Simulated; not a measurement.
# Yb2Cr2C8, PBE: a self-consistent calculation at fixed positions

Program: an electronic-structure code (development build), plane waves with its own PAW datasets. The cell is disordered. It was generated, and needn't be a real material.

## Input

Lengths are in Å, energies in eV and positions fractional. Keys for the starting density, mixing and convergence are left out.

```yaml
crystal:
  lattice:
    - [4.713638, 0.406569, 0.013425]
    - [-0.074779, 5.422824, -0.116774]
    - [0.901879, -0.550772, 5.893064]
  atoms:
    - { symbol: Yb, position: [0.835863, 0.084974, 0.304677] }
    - { symbol: Yb, position: [0.401932, 0.086862, 0.933719] }
    - { symbol: Cr, position: [0.884368, 0.387962, 0.917647] }
    - { symbol: Cr, position: [0.899513, 0.788873, 0.6796] }
    - { symbol: C, position: [0.686401, 0.443176, 0.610911] }
    - { symbol: C, position: [0.309021, 0.474218, 0.738876] }
    - { symbol: C, position: [0.080093, 0.741207, 0.997903] }
    - { symbol: C, position: [0.295453, 0.948042, 0.536166] }
    - { symbol: C, position: [0.313614, 0.21885, 0.381599] }
    - { symbol: C, position: [0.134881, 0.524377, 0.394227] }
    - { symbol: C, position: [0.632217, 0.72491, 0.097027] }
    - { symbol: C, position: [0.27229, 0.779114, 0.251466] }
kpoints:
  mp_grid: { grid: [4, 4, 3], shift: [0.5, 0.0, 0.5] }
magnetization:
  spin_polarized: false
scf:
  occupations: { method: fermi_dirac }
  lower_state_search: "off"
hamiltonian:
  pseudopotentials: { kind: paw }
  xc: pbe
basis:
  ecutwfc: 420
```

## Result

- Free energy: -36331.4082 eV per cell, -3027.6174 eV per atom (its zero depends on the PAW datasets)
- Energy extrapolated to zero smearing: -36331.2144 eV per cell
- Valence electrons: 108
- k-points at the start of the run: 24
- Spin: not polarised

Electrons near each atom are the smooth valence density's integral over a sphere (radii in Å: Yb 1.40, Cr 1.40, C 1.06). The spheres may overlap, only waves up to 11 Å⁻¹ are summed, and the values aren't ionic charges.

| Atom | Electrons |
|---|---|
| Yb 1 | 22.22 |
| Yb 2 | 22.19 |
| Cr 3 | 13.39 |
| Cr 4 | 13.34 |
| C 5 | 3.45 |
| C 6 | 3.35 |
| C 7 | 3.48 |
| C 8 | 3.49 |
| C 9 | 3.53 |
| C 10 | 3.42 |
| C 11 | 3.48 |
| C 12 | 3.60 |

Long-wave Fourier components of the smooth valence density, as its integral over the cell times exp(-iG·r), in electrons:

| h k l | d, Å | Re | Im |
|---|---|---|---|
| 0 0 1 | 5.876 | 12.5 | 2.51 |
| 0 1 0 | 5.366 | 23.4 | -11.0 |
| 1 0 0 | 4.662 | 9.75 | 9.69 |
| 0 1 -1 | 4.240 | 9.59 | 4.07 |
| 1 0 1 | 3.963 | -4.81 | -11.1 |
| 0 1 1 | 3.733 | -5.57 | -22.2 |
| 1 1 0 | 3.688 | -7.17 | 6.87 |
| 1 0 -1 | 3.405 | -18.2 | -2.99 |
| 1 -1 0 | 3.372 | -10.8 | -8.53 |
| 1 -1 1 | 3.202 | 12.6 | -14.0 |
| 1 1 1 | 3.174 | -15.2 | -35.9 |
| 1 1 -1 | 3.076 | -22.6 | 8.40 |
| 0 0 2 | 2.938 | -1.08 | 21.9 |
| 0 1 -2 | 2.727 | -29.2 | -16.8 |

This state isn't known to be the ground state.
